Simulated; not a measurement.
# Si2Ag2Sr, PBE: a self-consistent calculation at fixed positions

Program: an electronic-structure code (development build), plane waves with its own PAW datasets. The cell is strained, with displaced atoms. It was generated, and needn't be a real material.

## Input

Lengths are in Å, energies in eV and positions fractional. Keys for the starting density, mixing and convergence are left out.

```yaml
crystal:
  lattice:
    - [0.004362, 4.421182, 0.05448]
    - [4.28348, 0.004362, 0.00209]
    - [2.14142, 2.147595, -5.227146]
  atoms:
    - { symbol: Si, position: [0.388905, 0.394219, 0.219889] }
    - { symbol: Si, position: [0.599648, 0.599746, 0.797592] }
    - { symbol: Ag, position: [0.743922, 0.306906, 0.494196] }
    - { symbol: Ag, position: [0.249678, 0.758049, 0.497064] }
    - { symbol: Sr, position: [0.988631, 0.95843, 0.015247] }
kpoints:
  mp_grid: { grid: [5, 5, 4], shift: [0.5, 0.5, 0.0] }
magnetization:
  spin_polarized: false
scf:
  occupations: { method: fermi_dirac }
  lower_state_search: "off"
hamiltonian:
  pseudopotentials: { kind: paw }
  xc: pbe
basis:
  ecutwfc: 420
```

## Result

- Free energy: -19998.1761 eV per cell, -3999.6352 eV per atom (its zero depends on the PAW datasets)
- Energy extrapolated to zero smearing: -19998.1511 eV per cell
- Valence electrons: 56
- k-points at the start of the run: 51
- Spin: not polarised

Electrons near each atom are the smooth valence density's integral over a sphere (radii in Å: Si 1.40, Ag 1.40, Sr 1.40). The spheres may overlap, only waves up to 11 Å⁻¹ are summed, and the values aren't ionic charges.

| Atom | Electrons |
|---|---|
| Si 1 | 3.51 |
| Si 2 | 3.45 |
| Ag 3 | 18.20 |
| Ag 4 | 18.18 |
| Sr 5 | 8.11 |

Long-wave Fourier components of the smooth valence density, as its integral over the cell times exp(-iG·r), in electrons:

| h k l | d, Å | Re | Im |
|---|---|---|---|
| 0 0 1 | 5.254 | -24.1 | -1.69 |
| 1 0 0 | 4.111 | 2.46 | 0.32 |
| 1 0 1 | 4.039 | 3.83 | -0.05 |
| 0 1 0 | 3.968 | -1.68 | 2.46 |
| 0 1 1 | 3.965 | 7.20 | 0.38 |
| 1 1 1 | 3.079 | -18.3 | 5.10 |
| 1 -1 0 | 3.073 | -17.7 | -6.50 |
| 1 0 -1 | 2.779 | 4.97 | 0.75 |
| 1 0 2 | 2.713 | 3.73 | -0.59 |
| 0 1 -1 | 2.713 | 7.99 | 0.58 |
| 0 1 2 | 2.710 | 1.50 | 0.70 |
| 1 1 0 | 2.678 | 26.6 | -2.87 |
| 1 -1 -1 | 2.672 | 26.5 | 4.10 |
| 1 1 2 | 2.636 | 26.5 | -2.39 |

This state isn't known to be the ground state.
